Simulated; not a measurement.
# Na6S8Sb2, PBE: a self-consistent calculation at fixed positions

Program: an electronic-structure code (development build), plane waves with its own PAW datasets. The cell is a slab in vacuum. It was generated, and needn't be a real material.

## Input

Lengths are in Å, energies in eV and positions fractional. Keys for the starting density, mixing and convergence are left out.

```yaml
crystal:
  lattice:
    - [7.123628, 0.0, 0.0]
    - [0.015145, -7.325647, 0.0]
    - [0.0, 0.0, 22.8519281]
  atoms:
    - { symbol: Na, position: [0.031844, 0.086117, 0.53304708] }
    - { symbol: Na, position: [0.513909, 0.935045, 0.38028856] }
    - { symbol: Na, position: [0.494906, 0.427553, 0.37598185] }
    - { symbol: Na, position: [0.996005, 0.570827, 0.53188634] }
    - { symbol: Na, position: [0.98713, 0.493915, 0.37439838] }
    - { symbol: Na, position: [0.499197, 0.011022, 0.52777614] }
    - { symbol: S, position: [0.215382, 0.16282, 0.43108171] }
    - { symbol: S, position: [0.177114, 0.811554, 0.62625055] }
    - { symbol: S, position: [0.80145, 0.211277, 0.62804014] }
    - { symbol: S, position: [0.847579, 0.826808, 0.43446699] }
    - { symbol: S, position: [0.710319, 0.332602, 0.48018398] }
    - { symbol: S, position: [0.680726, 0.681247, 0.58643684] }
    - { symbol: S, position: [0.298461, 0.339197, 0.58020779] }
    - { symbol: S, position: [0.344951, 0.699499, 0.46868399] }
    - { symbol: Sb, position: [0.006835, 0.992812, 0.37195986] }
    - { symbol: Sb, position: [0.523207, 0.490356, 0.53492314] }
kpoints:
  mp_grid: { grid: [3, 3, 1], shift: [0.0, 0.5, 0.0] }
magnetization:
  spin_polarized: false
scf:
  occupations: { method: fermi_dirac }
  lower_state_search: "off"
hamiltonian:
  pseudopotentials: { kind: paw }
  xc: pbe
efield:
  axis: 3
  dipole_correction: true
  amplitude: 0.076
basis:
  ecutwfc: 420
```

## Result

- Free energy: -29105.5310 eV per cell, -1819.0957 eV per atom (its zero depends on the PAW datasets)
- Energy extrapolated to zero smearing: -29105.2567 eV per cell
- Valence electrons: 132
- k-points at the start of the run: 5
- Spin: not polarised

Electrons near each atom are the smooth valence density's integral over a sphere (radii in Å: Na 1.40, S 1.32, Sb 1.40). The spheres may overlap, only waves up to 11 Å⁻¹ are summed, and the values aren't ionic charges.

| Atom | Electrons |
|---|---|
| Na 1 | 8.25 |
| Na 2 | 8.21 |
| Na 3 | 8.18 |
| Na 4 | 8.26 |
| Na 5 | 8.14 |
| Na 6 | 8.20 |
| S 7 | 5.32 |
| S 8 | 4.82 |
| S 9 | 4.84 |
| S 10 | 5.44 |
| S 11 | 5.50 |
| S 12 | 5.42 |
| S 13 | 5.36 |
| S 14 | 5.25 |
| Sb 15 | 13.30 |
| Sb 16 | 13.71 |

Long-wave Fourier components of the smooth valence density, as the integral over the cell of the density times exp(-iG·r), in electrons:

| h k l | d, Å | Re | Im |
|---|---|---|---|
| 0 0 1 | 22.852 | -111 | -13.1 |
| 0 0 2 | 11.426 | 60.9 | 15.3 |
| 0 0 3 | 7.617 | -9.35 | -2.93 |
| 0 1 0 | 7.326 | -0.79 | -1.41 |
| 1 0 0 | 7.124 | 0.30 | 0.83 |
| 0 1 1 | 6.976 | 3.58 | -5.65 |
| 0 1 -1 | 6.976 | 2.34 | 8.30 |
| 1 0 1 | 6.801 | 1.90 | -5.73 |
| 1 0 -1 | 6.801 | 3.23 | 4.43 |
| 0 1 2 | 6.167 | -8.91 | 10.0 |
| 0 1 -2 | 6.167 | -6.28 | -12.5 |
| 1 0 2 | 6.045 | -7.60 | 7.79 |
| 1 0 -2 | 6.045 | -9.65 | -7.17 |
| 0 0 4 | 5.713 | -19.2 | -18.2 |

This state isn't known to be the ground state.
